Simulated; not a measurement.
# NZnLi, a composed functional: a self-consistent calculation at fixed positions

Program: an electronic-structure code (development build), plane waves with its own PAW datasets. The cell matches entry 1528616 of the Crystallography Open Database, at 0.989 times its volume per atom.

## Input

Lengths are in Å, energies in eV and positions fractional. Keys for the starting density, mixing and convergence are left out.

```yaml
crystal:
  lattice:
    - [0.0, 2.42907825, 2.42907825]
    - [2.42907825, 0.0, 2.42907825]
    - [2.42907825, 2.42907825, 0.0]
  atoms:
    - { symbol: "N", position: [0.0, 0.0, 0.0] }
    - { symbol: Zn, position: [0.75, 0.75, 0.75] }
    - { symbol: Li, position: [0.25, 0.25, 0.25] }
kpoints:
  mp_grid: { grid: [4, 4, 4], shift: [0, 0, 0] }
magnetization:
  spin_polarized: false
scf:
  occupations: { method: fermi_dirac, width: 0.1429 }
hamiltonian:
  pseudopotentials: { kind: paw }
  xc:
    exchange: pbe
    correlation: pbe
    exx: { coeff: 0.417, omega: 0.18 }
basis:
  ecutwfc: 420
```

## Result

The hybrid ran on the mesh above. Its free energy and density were then corrected to a 6×6×6 mesh, by adding the change that a PBE run showed between the two meshes.

- Free energy: -3908.5433 eV per cell, -1302.8478 eV per atom (its zero depends on the PAW datasets)
- Valence electrons: 20
- k-points at the start of the run: 8
- Spin: not polarised

Electrons near each atom are the smooth valence density's integral over a sphere (radii in Å: N 1.02, Zn 1.40, Li 1.40). The spheres may overlap, only waves up to 11 Å⁻¹ are summed, and the values aren't ionic charges.

| Atom | Electrons |
|---|---|
| N 1 | 4.89 |
| Zn 2 | 11.72 |
| Li 3 | 3.82 |

Long-wave Fourier components of the smooth valence density, as its integral over the cell times exp(-iG·r), in electrons:

| h k l | d, Å | Re | Im |
|---|---|---|---|
| 0 0 1 | 2.805 | 3.34 | 6.33 |
| 0 1 0 | 2.805 | 3.34 | 6.33 |
| 1 0 0 | 2.805 | 3.34 | 6.33 |
| 1 1 1 | 2.805 | 3.34 | -6.33 |
| 0 1 1 | 2.429 | -6.37 | 0.00 |
| 1 0 1 | 2.429 | -6.37 | 0.00 |
| 1 1 0 | 2.429 | -6.37 | 0.00 |
| 0 1 -1 | 1.718 | 8.44 | 0.00 |
| 1 0 -1 | 1.718 | 8.44 | 0.00 |
| 1 1 2 | 1.718 | 8.44 | 0.00 |
| 1 -1 0 | 1.718 | 8.44 | 0.00 |
| 1 2 1 | 1.718 | 8.44 | 0.00 |
| 2 1 1 | 1.718 | 8.44 | 0.00 |
| 0 1 2 | 1.465 | 0.86 | -3.61 |

This state isn't known to be the ground state.
